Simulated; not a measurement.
# P2SrIr2, LDA: a self-consistent calculation at fixed positions

Program: an electronic-structure code (development build), plane waves with its own PAW datasets. The cell is a known structure type with other elements put in, then strained and with its atoms displaced. It was generated, and needn't be a real material.

## Input

Lengths are in Å, energies in eV and positions fractional. Keys for the starting density, mixing and convergence are left out.

```yaml
crystal:
  lattice:
    - [-0.012025, 3.997909, 0.028946]
    - [3.994269, -0.012025, 0.033788]
    - [1.944478, 1.952983, -5.510738]
  atoms:
    - { symbol: P, position: [0.35815, 0.371507, 0.271419] }
    - { symbol: P, position: [0.620724, 0.627716, 0.749792] }
    - { symbol: Sr, position: [0.011748, 0.981022, 0.011746] }
    - { symbol: Ir, position: [0.764138, 0.251096, 0.490398] }
    - { symbol: Ir, position: [0.257556, 0.735576, 0.504768] }
kpoints:
  mp_grid: { grid: [5, 5, 3], shift: [0.0, 0.5, 0.0] }
magnetization:
  spin_polarized: false
scf:
  occupations: { method: fermi_dirac }
  lower_state_search: "off"
hamiltonian:
  pseudopotentials: { kind: paw }
  xc: lda
basis:
  ecutwfc: 420
```

## Result

- Free energy: -28227.1045 eV per cell, -5645.4209 eV per atom (its zero depends on the PAW datasets)
- Energy extrapolated to zero smearing: -28227.0677 eV per cell
- Valence electrons: 54
- k-points at the start of the run: 38
- Spin: not polarised

Electrons near each atom are the smooth valence density's integral over a sphere (radii in Å: P 1.39, Sr 1.40, Ir 1.40). The spheres may overlap, only waves up to 11 Å⁻¹ are summed, and the values aren't ionic charges.

| Atom | Electrons |
|---|---|
| P 1 | 5.19 |
| P 2 | 4.90 |
| Sr 3 | 8.13 |
| Ir 4 | 16.27 |
| Ir 5 | 16.28 |

Long-wave Fourier components of the smooth valence density, as the integral over the cell of the density times exp(-iG·r), in electrons:

| h k l | d, Å | Re | Im |
|---|---|---|---|
| 0 0 1 | 5.541 | -21.6 | -0.98 |
| 1 0 0 | 3.778 | 2.83 | -0.71 |
| 0 1 0 | 3.778 | 1.05 | 0.65 |
| 1 0 1 | 3.743 | 2.81 | -0.90 |
| 0 1 1 | 3.737 | 2.46 | 0.50 |
| 1 -1 0 | 2.834 | -11.4 | 1.48 |
| 1 1 1 | 2.817 | -11.4 | 0.10 |
| 0 0 2 | 2.771 | 19.3 | 0.36 |
| 0 1 -1 | 2.735 | 7.83 | 0.98 |
| 1 0 -1 | 2.733 | 5.01 | 0.39 |
| 1 0 2 | 2.694 | 4.67 | -0.97 |
| 0 1 2 | 2.689 | 6.75 | -0.33 |
| 1 1 0 | 2.534 | 19.9 | -0.28 |
| 1 -1 1 | 2.525 | 19.7 | -2.53 |

This state isn't known to be the ground state.
